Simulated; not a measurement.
# Pt2Sc2S4, PBE with spin-orbit coupling: a self-consistent calculation at fixed positions

Program: an electronic-structure code (development build), plane waves with its own PAW datasets. The cell is a known structure type with other elements put in, at an estimated volume. It was generated, and needn't be a real material.

## Input

Lengths are in Å, energies in eV and positions fractional. Keys for the starting density, mixing and convergence are left out.

```yaml
crystal:
  lattice:
    - [1.818933, 3.150483, 0.0]
    - [-1.818933, 3.150483, 0.0]
    - [0.0, 0.0, 13.868054]
  atoms:
    - { symbol: Pt, position: [0.3333, 0.3334, 0.25] }
    - { symbol: Pt, position: [0.6666, 0.6667, 0.75] }
    - { symbol: Sc, position: [0.0, 0.0, 0.0] }
    - { symbol: Sc, position: [0.0, 0.0, 0.5] }
    - { symbol: S, position: [0.3333, 0.3334, 0.0808] }
    - { symbol: S, position: [0.6666, 0.6667, 0.5808] }
    - { symbol: S, position: [0.3333, 0.3334, 0.4192] }
    - { symbol: S, position: [0.6667, 0.6667, 0.9192] }
kpoints:
  mp_grid: { grid: [6, 6, 2], shift: [0.0, 0.0, 0.5] }
magnetization:
  noncollinear: true
  spin_orbit: true
scf:
  occupations: { method: fermi_dirac }
hamiltonian:
  pseudopotentials: { kind: paw_fr }
  xc: pbe
basis:
  ecutwfc: 420
```

## Result

- Free energy: -33000.6831 eV per cell, -4125.0854 eV per atom (its zero depends on the PAW datasets)
- Energy extrapolated to zero smearing: -33000.6150 eV per cell
- Valence electrons: 82
- k-points at the start of the run: 36
- Spin: spinor wavefunctions, with every site's spin moment under 0.01 μB

Electrons near each atom are the smooth valence density's integral over a sphere (radii in Å: Pt 1.40, Sc 1.40, S 1.32). The spheres may overlap, only waves up to 11 Å⁻¹ are summed, and the values aren't ionic charges.

| Atom | Electrons |
|---|---|
| Pt 1 | 16.71 |
| Pt 2 | 16.71 |
| Sc 3 | 10.19 |
| Sc 4 | 10.19 |
| S 5 | 5.68 |
| S 6 | 5.68 |
| S 7 | 5.68 |
| S 8 | 5.68 |

Long-wave Fourier components of the smooth valence density, as its integral over the cell times exp(-iG·r), in electrons:

| h k l | d, Å | Re | Im |
|---|---|---|---|
| 0 0 2 | 6.934 | -2.34 | 0.00 |
| 0 0 4 | 3.467 | 33.0 | 0.00 |
| 0 1 0 | 3.151 | -3.84 | 0.01 |
| 1 0 0 | 3.151 | -3.83 | 0.00 |
| 1 1 0 | 3.151 | -3.83 | 0.00 |
| 0 1 1 | 3.072 | -23.6 | 0.01 |
| 0 1 -1 | 3.072 | 23.6 | -0.01 |
| 1 0 1 | 3.072 | -23.6 | -0.01 |
| 1 0 -1 | 3.072 | 23.6 | 0.01 |
| 1 1 1 | 3.072 | 23.6 | 0.00 |
| 1 1 -1 | 3.072 | -23.6 | 0.00 |
| 0 1 2 | 2.868 | 19.9 | 0.00 |
| 0 1 -2 | 2.868 | 19.9 | 0.00 |
| 1 0 2 | 2.868 | 19.9 | 0.00 |

This state isn't known to be the ground state.
